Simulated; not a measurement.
# Ru2Zn6, a composed functional: a self-consistent calculation at fixed positions

Program: an electronic-structure code (development build), plane waves with its own PAW datasets. The cell is strained, with displaced atoms. It was generated, and needn't be a real material.

## Input

Lengths are in Å, energies in eV and positions fractional. Keys for the starting density, mixing and convergence are left out.

```yaml
crystal:
  lattice:
    - [0.103258, 3.825106, -0.036248]
    - [3.788687, 0.103258, -0.028257]
    - [2.004267, 2.038963, -7.589242]
  atoms:
    - { symbol: Ru, position: [0.149471, 0.113535, 0.739735] }
    - { symbol: Ru, position: [0.85436, 0.870612, 0.209229] }
    - { symbol: Zn, position: [0.573552, 0.991688, 0.983629] }
    - { symbol: Zn, position: [0.982272, 0.557146, 0.975391] }
    - { symbol: Zn, position: [0.747949, 0.301198, 0.519544] }
    - { symbol: Zn, position: [0.292234, 0.821016, 0.505261] }
    - { symbol: Zn, position: [0.64645, 0.580273, 0.73371] }
    - { symbol: Zn, position: [0.406889, 0.389241, 0.243333] }
kpoints:
  mp_grid: { grid: [5, 5, 3], shift: [0.5, 0.0, 0.0] }
magnetization:
  spin_polarized: false
scf:
  occupations: { method: fermi_dirac }
  lower_state_search: "off"
hamiltonian:
  pseudopotentials: { kind: paw }
  xc: { exchange: { pbe: 0.11, rpw86: 0.89 }, correlation: lyp }
basis:
  ecutwfc: 420
```

## Result

- Free energy: -31898.1937 eV per cell, -3987.2742 eV per atom (its zero depends on the PAW datasets)
- Energy extrapolated to zero smearing: -31898.1372 eV per cell
- Valence electrons: 104
- k-points at the start of the run: 38
- Spin: not polarised

Electrons near each atom are the smooth valence density's integral over a sphere (radii in Å: Ru 1.40, Zn 1.40). The spheres may overlap, only waves up to 11 Å⁻¹ are summed, and the values aren't ionic charges.

| Atom | Electrons |
|---|---|
| Ru 1 | 15.43 |
| Ru 2 | 15.26 |
| Zn 3 | 11.90 |
| Zn 4 | 11.85 |
| Zn 5 | 11.70 |
| Zn 6 | 11.65 |
| Zn 7 | 11.78 |
| Zn 8 | 11.52 |

Long-wave Fourier components of the smooth valence density, as the integral over the cell of the density times exp(-iG·r), in electrons:

| h k l | d, Å | Re | Im |
|---|---|---|---|
| 0 0 1 | 7.555 | 1.98 | 5.01 |
| 0 0 2 | 3.778 | -3.43 | -8.04 |
| 1 0 1 | 3.720 | 9.10 | 9.56 |
| 1 0 0 | 3.687 | -1.41 | 7.66 |
| 0 1 1 | 3.683 | 6.81 | 5.46 |
| 0 1 0 | 3.659 | 2.78 | 2.68 |
| 1 0 2 | 3.072 | 3.69 | 2.97 |
| 0 1 2 | 3.047 | 2.93 | 2.19 |
| 1 0 -1 | 3.017 | 1.81 | 3.64 |
| 0 1 -1 | 3.005 | -2.66 | 5.83 |
| 1 1 1 | 2.764 | 3.80 | 15.6 |
| 1 -1 0 | 2.619 | 2.70 | -8.72 |
| 1 1 2 | 2.616 | -2.69 | -6.95 |
| 1 1 0 | 2.576 | -0.07 | -2.77 |

This state isn't known to be the ground state.
